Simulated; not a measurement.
# O6Sr2ReCe, RPBE: a self-consistent calculation at fixed positions

Program: an electronic-structure code (development build), plane waves with its own PAW datasets. The cell is a known structure type with other elements put in, at an estimated volume. It was generated, and needn't be a real material.

## Input

Lengths are in Å, energies in eV and positions fractional. Keys for the starting density, mixing and convergence are left out.

```yaml
crystal:
  lattice:
    - [0.0, 4.207064, 4.207064]
    - [4.207064, 0.0, 4.207064]
    - [4.207064, 4.207064, 0.0]
  atoms:
    - { symbol: O, position: [0.75, 0.25, 0.25] }
    - { symbol: O, position: [0.25, 0.75, 0.25] }
    - { symbol: O, position: [0.25, 0.75, 0.75] }
    - { symbol: O, position: [0.75, 0.25, 0.75] }
    - { symbol: O, position: [0.25, 0.25, 0.75] }
    - { symbol: O, position: [0.75, 0.75, 0.25] }
    - { symbol: Sr, position: [0.25, 0.25, 0.25] }
    - { symbol: Sr, position: [0.75, 0.75, 0.75] }
    - { symbol: Re, position: [0.0, 0.0, 0.0] }
    - { symbol: Ce, position: [0.5, 0.5, 0.5] }
kpoints:
  mp_grid: { grid: [4, 4, 4], shift: [0.0, 0.0, 0.0] }
magnetization:
  spin_polarized: false
scf:
  occupations: { method: fermi_dirac }
  lower_state_search: "off"
hamiltonian:
  pseudopotentials: { kind: paw }
  xc: rpbe
basis:
  ecutwfc: 420
```

## Result

- Free energy: -27992.1294 eV per cell, -2799.2129 eV per atom (its zero depends on the PAW datasets)
- Energy extrapolated to zero smearing: -27992.0129 eV per cell
- Valence electrons: 83
- k-points at the start of the run: 8
- Spin: not polarised

Electrons near each atom are the smooth valence density's integral over a sphere (radii in Å: O 0.95, Sr 1.40, Re 1.40, Ce 1.40). The spheres may overlap, only waves up to 11 Å⁻¹ are summed, and the values aren't ionic charges.

| Atom | Electrons |
|---|---|
| O 1 | 5.70 |
| O 2 | 5.70 |
| O 3 | 5.70 |
| O 4 | 5.70 |
| O 5 | 5.70 |
| O 6 | 5.70 |
| Sr 7 | 7.93 |
| Sr 8 | 7.93 |
| Re 9 | 13.64 |
| Ce 10 | 10.16 |

Long-wave Fourier components of the smooth valence density, as its integral over the cell times exp(-iG·r), in electrons:

| h k l | d, Å | Re | Im |
|---|---|---|---|
| 0 0 1 | 4.858 | 3.41 | 0.00 |
| 0 1 0 | 4.858 | 3.41 | 0.00 |
| 1 0 0 | 4.858 | 3.41 | 0.00 |
| 1 1 1 | 4.858 | 3.41 | 0.00 |
| 0 1 1 | 4.207 | 15.7 | 0.00 |
| 1 0 1 | 4.207 | 15.7 | 0.00 |
| 1 1 0 | 4.207 | 15.7 | 0.00 |
| 0 1 -1 | 2.975 | 12.7 | 0.00 |
| 1 0 -1 | 2.975 | 12.7 | 0.00 |
| 1 1 2 | 2.975 | 12.7 | 0.00 |
| 1 2 1 | 2.975 | 12.7 | 0.00 |
| 1 -1 0 | 2.975 | 12.7 | 0.00 |
| 2 1 1 | 2.975 | 12.7 | 0.00 |
| 0 1 2 | 2.537 | 3.37 | 0.00 |

This state isn't known to be the ground state.
